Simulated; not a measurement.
# O8W2Na4, revPBE: a self-consistent calculation at fixed positions

Program: an electronic-structure code (development build), plane waves with its own PAW datasets. The cell matches entry 2240656 of the Crystallography Open Database, at 0.999 times its volume per atom.

## Input

Lengths are in Å, energies in eV and positions fractional. Keys for the starting density, mixing and convergence are left out.

```yaml
crystal:
  lattice:
    - [0.0, 4.56396521, 4.56396521]
    - [4.56396521, 0.0, 4.56396521]
    - [4.56396521, 4.56396521, 0.0]
  atoms:
    - { symbol: O, position: [0.26225, 0.26225, 0.26225] }
    - { symbol: O, position: [0.28674, 0.73775, 0.73775] }
    - { symbol: O, position: [0.26225, 0.26225, 0.71326] }
    - { symbol: O, position: [0.73775, 0.28674, 0.73775] }
    - { symbol: O, position: [0.71326, 0.26225, 0.26225] }
    - { symbol: O, position: [0.73775, 0.73775, 0.73775] }
    - { symbol: O, position: [0.26225, 0.71326, 0.26225] }
    - { symbol: O, position: [0.73775, 0.73775, 0.28674] }
    - { symbol: W, position: [0.375, 0.375, 0.375] }
    - { symbol: W, position: [0.625, 0.625, 0.625] }
    - { symbol: Na, position: [0.0, 0.0, 0.0] }
    - { symbol: Na, position: [0.5, 0.0, 0.0] }
    - { symbol: Na, position: [0.0, 0.0, 0.5] }
    - { symbol: Na, position: [0.0, 0.5, 0.0] }
kpoints:
  mp_grid: { grid: [4, 4, 4], shift: [0.0, 0.0, 0.0] }
magnetization:
  spin_polarized: false
scf:
  occupations: { method: fermi_dirac }
hamiltonian:
  pseudopotentials: { kind: paw }
  xc: revpbe
basis:
  ecutwfc: 420
```

## Result

- Free energy: -31301.6594 eV per cell, -2235.8328 eV per atom (its zero depends on the PAW datasets)
- Energy extrapolated to zero smearing: -31301.6594 eV per cell
- Valence electrons: 112
- k-points at the start of the run: 8
- Spin: not polarised

Electrons near each atom are the smooth valence density's integral over a sphere (radii in Å: O 0.95, W 1.40, Na 1.40). The spheres may overlap, only waves up to 11 Å⁻¹ are summed, and the values aren't ionic charges.

| Atom | Electrons |
|---|---|
| O 1 | 5.78 |
| O 2 | 5.78 |
| O 3 | 5.78 |
| O 4 | 5.78 |
| O 5 | 5.78 |
| O 6 | 5.78 |
| O 7 | 5.78 |
| O 8 | 5.78 |
| W 9 | 14.09 |
| W 10 | 14.09 |
| Na 11 | 8.38 |
| Na 12 | 8.38 |
| Na 13 | 8.38 |
| Na 14 | 8.38 |

Long-wave Fourier components of the smooth valence density, as its integral over the cell times exp(-iG·r), in electrons:

| h k l | d, Å | Re | Im |
|---|---|---|---|
| 0 0 1 | 5.270 | -4.60 | 0.00 |
| 0 1 0 | 5.270 | -4.60 | 0.00 |
| 1 0 0 | 5.270 | -4.60 | 0.00 |
| 1 1 1 | 5.270 | 4.60 | 0.00 |
| 0 1 -1 | 3.227 | 16.1 | 0.00 |
| 1 0 -1 | 3.227 | 16.1 | 0.00 |
| 1 1 2 | 3.227 | -16.1 | 0.00 |
| 1 -1 0 | 3.227 | 16.1 | 0.00 |
| 1 2 1 | 3.227 | -16.1 | 0.00 |
| 2 1 1 | 3.227 | -16.1 | 0.00 |
| 0 1 2 | 2.752 | 23.5 | 0.00 |
| 0 2 1 | 2.752 | 23.5 | 0.00 |
| 1 0 2 | 2.752 | 23.5 | 0.00 |
| 1 1 -1 | 2.752 | -23.5 | 0.00 |

This state isn't known to be the ground state.
